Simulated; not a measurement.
# LuSi2Ru2, r2SCAN: a self-consistent calculation at fixed positions

Program: an electronic-structure code (development build), plane waves with its own PAW datasets. The cell is a crystal's, with a point defect. It was generated, and needn't be a real material.

## Input

Lengths are in Å, energies in eV and positions fractional. Keys for the starting density, mixing and convergence are left out.

```yaml
crystal:
  lattice:
    - [0.105875, 4.356485, 0.071947]
    - [4.06837, 0.105875, -0.09573]
    - [2.19611, 2.14927, -4.799552]
  atoms:
    - { symbol: Lu, position: [0.998101, 0.002994, 0.99176] }
    - { symbol: Si, position: [0.380581, 0.391166, 0.253093] }
    - { symbol: Ru, position: [0.627367, 0.615699, 0.757305] }
    - { symbol: Ru, position: [0.762111, 0.250719, 0.515356] }
    - { symbol: Si, position: [0.281189, 0.765192, 0.488817] }
kpoints:
  mp_grid: { grid: [5, 5, 4], shift: [0.5, 0.5, 0.0] }
magnetization:
  spin_polarized: false
scf:
  occupations: { method: fermi_dirac, width: 0.0934 }
  lower_state_search: "off"
hamiltonian:
  pseudopotentials: { kind: paw }
  xc: r2scan
basis:
  ecutwfc: 500
```

## Result

- Free energy: -27804.5004 eV per cell, -5560.9001 eV per atom (its zero depends on the PAW datasets)
- Energy extrapolated to zero smearing: -27804.4353 eV per cell
- Valence electrons: 65
- k-points at the start of the run: 51
- Spin: not polarised

Electrons near each atom are the smooth valence density's integral over a sphere (radii in Å: Lu 1.40, Si 1.40, Ru 1.40). The spheres may overlap, only waves up to 11 Å⁻¹ are summed, and the values aren't ionic charges.

| Atom | Electrons |
|---|---|
| Lu 1 | 22.78 |
| Si 2 | 3.84 |
| Ru 3 | 15.64 |
| Ru 4 | 15.50 |
| Si 5 | 3.66 |

Long-wave Fourier components of the smooth valence density, as its integral over the cell times exp(-iG·r), in electrons:

| h k l | d, Å | Re | Im |
|---|---|---|---|
| 0 0 1 | 4.782 | 6.24 | 12.7 |
| 1 0 0 | 4.014 | 10.5 | 17.4 |
| 1 0 1 | 3.908 | 7.60 | -14.9 |
| 0 1 1 | 3.804 | 11.2 | 3.52 |
| 0 1 0 | 3.676 | 9.27 | -3.55 |
| 1 1 1 | 3.048 | 17.5 | 2.61 |
| 1 -1 0 | 2.895 | 16.7 | 0.68 |
| 1 0 -1 | 2.616 | 22.2 | -2.72 |
| 1 1 2 | 2.583 | 24.4 | 6.82 |
| 0 1 2 | 2.567 | 20.0 | -11.8 |
| 1 1 0 | 2.558 | 24.6 | -8.53 |
| 1 -1 -1 | 2.542 | 23.8 | -7.76 |
| 1 0 2 | 2.529 | 22.8 | 3.08 |
| 0 1 -1 | 2.452 | 19.3 | 11.8 |

This state isn't known to be the ground state.
